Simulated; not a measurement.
# Cr2P2, PBE +U: a self-consistent calculation at fixed positions

Program: an electronic-structure code (development build), plane waves with its own PAW datasets. The cell is a known structure type with other elements put in, at an estimated volume. It was generated, and needn't be a real material.

## Input

Lengths are in Å, energies in eV and positions fractional. Keys for the starting density, mixing and convergence are left out.

```yaml
crystal:
  lattice:
    - [4.90500022, 2.45250011, 2.45250011]
    - [2.45250011, 4.90500022, 2.45250011]
    - [2.45250011, 2.45250011, 4.90500022]
  atoms:
    - { symbol: Cr, position: [0.0, 0.0, 0.0], spin: 3.0 }
    - { symbol: Cr, position: [0.5, 0.5, 0.5], spin: 3.0 }
    - { symbol: P, position: [0.25, 0.25, 0.25] }
    - { symbol: P, position: [0.75, 0.75, 0.75] }
kpoints:
  mp_grid: { grid: [6, 6, 6], shift: [0.5, 0.5, 0.5] }
magnetization:
  spin_polarized: true
scf:
  occupations: { method: fermi_dirac, width: 0.016 }
hamiltonian:
  pseudopotentials: { kind: paw }
  xc: pbe
  hubbard:
    projectors: all-electron-ortho-atomic
    sites: [{ species: Cr, l: d, u_eff: 6.48 }]
basis:
  ecutwfc: 420
```

## Result

- Free energy: -8260.1775 eV per cell, -2065.0444 eV per atom (its zero depends on the PAW datasets)
- Energy extrapolated to zero smearing: -8260.1764 eV per cell
- Valence electrons: 38
- k-points at the start of the run: 28
- Spin: collinear
- Total spin moment of the cell: about 6.3 μB

Electrons near each atom are the smooth valence density's integral over a sphere (radii in Å: Cr 1.40, P 1.39). The spheres may overlap, only waves up to 11 Å⁻¹ are summed, and the values aren't ionic charges. The spin moments are the program's own, from other spheres that don't overlap.

| Atom | Electrons | Spin moment, μB |
|---|---|---|
| Cr 1 | 13.47 | 3.38 |
| Cr 2 | 13.47 | 3.38 |
| P 3 | 4.83 | -0.46 |
| P 4 | 4.83 | -0.46 |

Long-wave Fourier components of the smooth valence density, as the integral over the cell of the density times exp(-iG·r), in electrons:

| h k l | d, Å | Re | Im |
|---|---|---|---|
| 1 0 1 | 2.832 | 14.9 | 0.00 |
| 0 1 1 | 2.832 | 14.9 | 0.00 |
| 1 1 0 | 2.832 | 14.9 | 0.00 |
| 2 2 2 | 2.832 | 14.9 | 0.00 |
| 1 1 2 | 2.453 | 18.2 | 0.00 |
| 1 2 1 | 2.453 | 18.2 | 0.00 |
| 2 1 1 | 2.453 | 18.2 | 0.00 |
| 0 1 -1 | 1.734 | 11.2 | 0.00 |
| 1 -1 0 | 1.734 | 11.2 | 0.00 |
| 1 0 -1 | 1.734 | 11.2 | 0.00 |
| 2 3 3 | 1.734 | 11.2 | 0.00 |
| 3 2 3 | 1.734 | 11.2 | 0.00 |
| 3 3 2 | 1.734 | 11.2 | 0.00 |
| 0 0 2 | 1.479 | 9.28 | 0.00 |

This state isn't known to be the ground state.
